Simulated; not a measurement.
# CdN3O6Rb, a composed functional: a self-consistent calculation at fixed positions

Program: an electronic-structure code (development build), plane waves with its own PAW datasets. The cell matches entry 1531097 of the Crystallography Open Database, at 1.031 times its volume per atom. It carries a charge of -1 e.

## Input

Lengths are in Å, energies in eV and positions fractional. Keys for the starting density, mixing and convergence are left out.

```yaml
crystal:
  lattice:
    - [3.853756, 2.224964, 3.110182]
    - [-3.853756, 2.224964, 3.110182]
    - [0.0, -4.449939, 3.110182]
  atoms:
    - { symbol: Cd, position: [0.0123, 0.0122, 0.0123] }
    - { symbol: "N", position: [0.0294, 0.0757, 0.4633] }
    - { symbol: "N", position: [0.4633, 0.0294, 0.0757] }
    - { symbol: "N", position: [0.0757, 0.4633, 0.0294] }
    - { symbol: O, position: [0.8367, 0.0636, 0.5892] }
    - { symbol: O, position: [0.5892, 0.8367, 0.0636] }
    - { symbol: O, position: [0.0636, 0.5892, 0.8367] }
    - { symbol: O, position: [0.2325, 0.0682, 0.577] }
    - { symbol: O, position: [0.577, 0.2325, 0.0682] }
    - { symbol: O, position: [0.0682, 0.577, 0.2325] }
    - { symbol: Rb, position: [0.5476, 0.5475, 0.5476] }
kpoints:
  mp_grid: { grid: [4, 4, 4], shift: [0.0, 0.0, 0.0] }
magnetization:
  spin_polarized: false
scf:
  occupations: { method: fermi_dirac }
  lower_state_search: "off"
hamiltonian:
  pseudopotentials: { kind: paw }
  xc: { exchange: r2scan, correlation: pbesol }
total_charge: -1
basis:
  ecutwfc: 500
```

## Result

- Free energy: -16123.7767 eV per cell, -1465.7979 eV per atom (its zero depends on the PAW datasets)
- Energy extrapolated to zero smearing: -16123.6527 eV per cell
- Valence electrons: 81
- k-points at the start of the run: 36
- Spin: not polarised

Electrons near each atom are the smooth valence density's integral over a sphere (radii in Å: Cd 1.40, N 1.02, O 0.95, Rb 1.40). The spheres may overlap, only waves up to 11 Å⁻¹ are summed, and the values aren't ionic charges.

| Atom | Electrons |
|---|---|
| Cd 1 | 18.53 |
| N 2 | 6.05 |
| N 3 | 6.05 |
| N 4 | 6.05 |
| O 5 | 6.02 |
| O 6 | 6.02 |
| O 7 | 6.02 |
| O 8 | 5.99 |
| O 9 | 5.99 |
| O 10 | 5.99 |
| Rb 11 | 7.47 |

Long-wave Fourier components of the smooth valence density, as the integral over the cell of the density times exp(-iG·r), in electrons:

| h k l | d, Å | Re | Im |
|---|---|---|---|
| 0 0 1 | 5.429 | 18.7 | -2.88 |
| 1 0 0 | 5.429 | 18.7 | -2.88 |
| 0 1 0 | 5.429 | 18.7 | -2.87 |
| 1 0 -1 | 3.854 | 8.86 | -2.41 |
| 0 1 -1 | 3.854 | 8.86 | 2.42 |
| 1 -1 0 | 3.854 | 8.86 | 2.40 |
| 1 0 1 | 3.824 | 9.16 | 1.56 |
| 0 1 1 | 3.824 | 9.16 | 1.58 |
| 1 1 0 | 3.824 | 9.16 | 1.58 |
| 1 -1 1 | 3.143 | -5.85 | 4.30 |
| 1 -1 -1 | 3.143 | -5.85 | -4.31 |
| 1 1 -1 | 3.143 | -5.85 | 4.31 |
| 1 1 1 | 3.110 | -1.85 | 12.4 |
| 0 0 2 | 2.714 | 25.8 | -16.3 |

This state isn't known to be the ground state.
